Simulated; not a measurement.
# I4Tl2Ag2, PBE: a self-consistent calculation at fixed positions

Program: an electronic-structure code (development build), plane waves with its own PAW datasets. The cell matches entry 1509391 of the Crystallography Open Database, at 1.047 times its volume per atom.

## Input

Lengths are in Å, energies in eV and positions fractional. Keys for the starting density, mixing and convergence are left out.

```yaml
crystal:
  lattice:
    - [-4.234259, 4.234259, 3.88902]
    - [4.234259, -4.234259, 3.88902]
    - [4.234259, 4.234259, -3.88902]
  atoms:
    - { symbol: I, position: [0.682, 0.182, 0.864] }
    - { symbol: I, position: [0.182, 0.318, 0.5] }
    - { symbol: I, position: [0.318, 0.818, 0.136] }
    - { symbol: I, position: [0.818, 0.682, 0.5] }
    - { symbol: Tl, position: [0.25, 0.25, 0.0] }
    - { symbol: Tl, position: [0.75, 0.75, 0.0] }
    - { symbol: Ag, position: [0.25, 0.75, 0.5] }
    - { symbol: Ag, position: [0.75, 0.25, 0.5] }
kpoints:
  mp_grid: { grid: [3, 3, 3], shift: [0.0, 0.0, 0.0] }
magnetization:
  spin_polarized: false
scf:
  occupations: { method: fermi_dirac }
  lower_state_search: "off"
hamiltonian:
  pseudopotentials: { kind: paw }
  xc: pbe
basis:
  ecutwfc: 420
```

## Result

- Free energy: -68124.5973 eV per cell, -8515.5747 eV per atom (its zero depends on the PAW datasets)
- Energy extrapolated to zero smearing: -68124.5973 eV per cell
- Valence electrons: 132
- k-points at the start of the run: 6
- Spin: not polarised

Electrons near each atom are the smooth valence density's integral over a sphere (radii in Å: I 1.40, Tl 1.40, Ag 1.40). The spheres may overlap, only waves up to 11 Å⁻¹ are summed, and the values aren't ionic charges.

| Atom | Electrons |
|---|---|
| I 1 | 15.07 |
| I 2 | 15.07 |
| I 3 | 15.07 |
| I 4 | 15.07 |
| Tl 5 | 11.10 |
| Tl 6 | 11.10 |
| Ag 7 | 17.90 |
| Ag 8 | 17.90 |

Long-wave Fourier components of the smooth valence density, as its integral over the cell times exp(-iG·r), in electrons:

| h k l | d, Å | Re | Im |
|---|---|---|---|
| 0 0 1 | 5.988 | -22.5 | 0.00 |
| 1 -1 0 | 5.988 | -22.5 | 0.00 |
| 1 -1 -1 | 4.234 | 15.1 | 0.00 |
| 1 -1 1 | 4.234 | 15.1 | 0.00 |
| 1 1 -1 | 3.889 | 2.31 | 0.00 |
| 2 -1 -1 | 3.405 | -30.7 | 0.00 |
| 0 1 1 | 3.405 | 30.7 | 0.00 |
| 0 1 -2 | 3.405 | -30.7 | 0.00 |
| 1 0 -2 | 3.405 | 30.7 | 0.00 |
| 1 -2 0 | 3.405 | -30.7 | 0.00 |
| 1 -2 1 | 3.405 | 30.7 | 0.00 |
| 2 -1 0 | 3.405 | 30.7 | 0.00 |
| 1 0 1 | 3.405 | -30.7 | 0.00 |
| 0 2 -1 | 3.261 | 4.31 | 0.00 |

This state isn't known to be the ground state.
